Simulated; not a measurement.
# Fe2F6, PBE: a self-consistent calculation at fixed positions

Program: an electronic-structure code (development build), plane waves with its own PAW datasets. The cell is a known structure type with other elements put in, then strained and with its atoms displaced. It was generated, and needn't be a real material.

## Input

Lengths are in Å, energies in eV and positions fractional. Keys for the starting density, mixing and convergence are left out.

```yaml
crystal:
  lattice:
    - [2.669887, 4.359278, -0.064825]
    - [-2.523502, 4.274763, -0.013372]
    - [-0.093609, -2.917336, 4.552676]
  atoms:
    - { symbol: Fe, position: [0.999813, 0.999704, 0.999614] }
    - { symbol: Fe, position: [0.469264, 0.489145, 0.504606] }
    - { symbol: F, position: [0.427467, 0.809624, 0.23614] }
    - { symbol: F, position: [0.993603, 0.443388, 0.23183] }
    - { symbol: F, position: [0.819314, 0.022989, 0.262272] }
    - { symbol: F, position: [0.568958, 0.199914, 0.776336] }
    - { symbol: F, position: [0.941637, 0.574438, 0.701249] }
    - { symbol: F, position: [0.217792, 0.986109, 0.738056] }
kpoints:
  mp_grid: { grid: [4, 4, 4], shift: [0.0, 0.0, 0.5] }
magnetization:
  spin_polarized: false
scf:
  occupations: { method: fermi_dirac }
  lower_state_search: "off"
hamiltonian:
  pseudopotentials: { kind: paw }
  xc: pbe
basis:
  ecutwfc: 420
```

## Result

- Free energy: -13804.1937 eV per cell, -1725.5242 eV per atom (its zero depends on the PAW datasets)
- Energy extrapolated to zero smearing: -13803.9549 eV per cell
- Valence electrons: 74
- k-points at the start of the run: 32
- Spin: not polarised

Electrons near each atom are the smooth valence density's integral over a sphere (radii in Å: Fe 1.40, F 0.96). The spheres may overlap, only waves up to 11 Å⁻¹ are summed, and the values aren't ionic charges.

| Atom | Electrons |
|---|---|
| Fe 1 | 15.75 |
| Fe 2 | 14.64 |
| F 3 | 6.58 |
| F 4 | 6.59 |
| F 5 | 6.58 |
| F 6 | 6.60 |
| F 7 | 6.58 |
| F 8 | 6.55 |

Long-wave Fourier components of the smooth valence density, as its integral over the cell times exp(-iG·r), in electrons:

| h k l | d, Å | Re | Im |
|---|---|---|---|
| 0 0 1 | 4.525 | -0.52 | 0.11 |
| 1 0 0 | 4.251 | 4.90 | -0.58 |
| 0 1 0 | 4.182 | 5.19 | -0.67 |
| 1 1 -1 | 4.133 | 5.58 | -2.00 |
| 1 0 -1 | 3.804 | 17.5 | 4.26 |
| 0 1 -1 | 3.670 | 19.9 | -0.42 |
| 1 1 0 | 3.613 | 18.7 | 0.74 |
| 0 1 1 | 2.694 | 25.9 | -0.69 |
| 1 1 -2 | 2.690 | 28.1 | 1.33 |
| 1 0 1 | 2.680 | 22.2 | -0.24 |
| 1 -1 0 | 2.595 | 7.43 | -1.29 |
| 2 1 -1 | 2.552 | 6.02 | 6.36 |
| 1 2 -1 | 2.482 | 7.91 | 5.75 |
| 1 0 -2 | 2.354 | -1.33 | 0.50 |

This state isn't known to be the ground state.
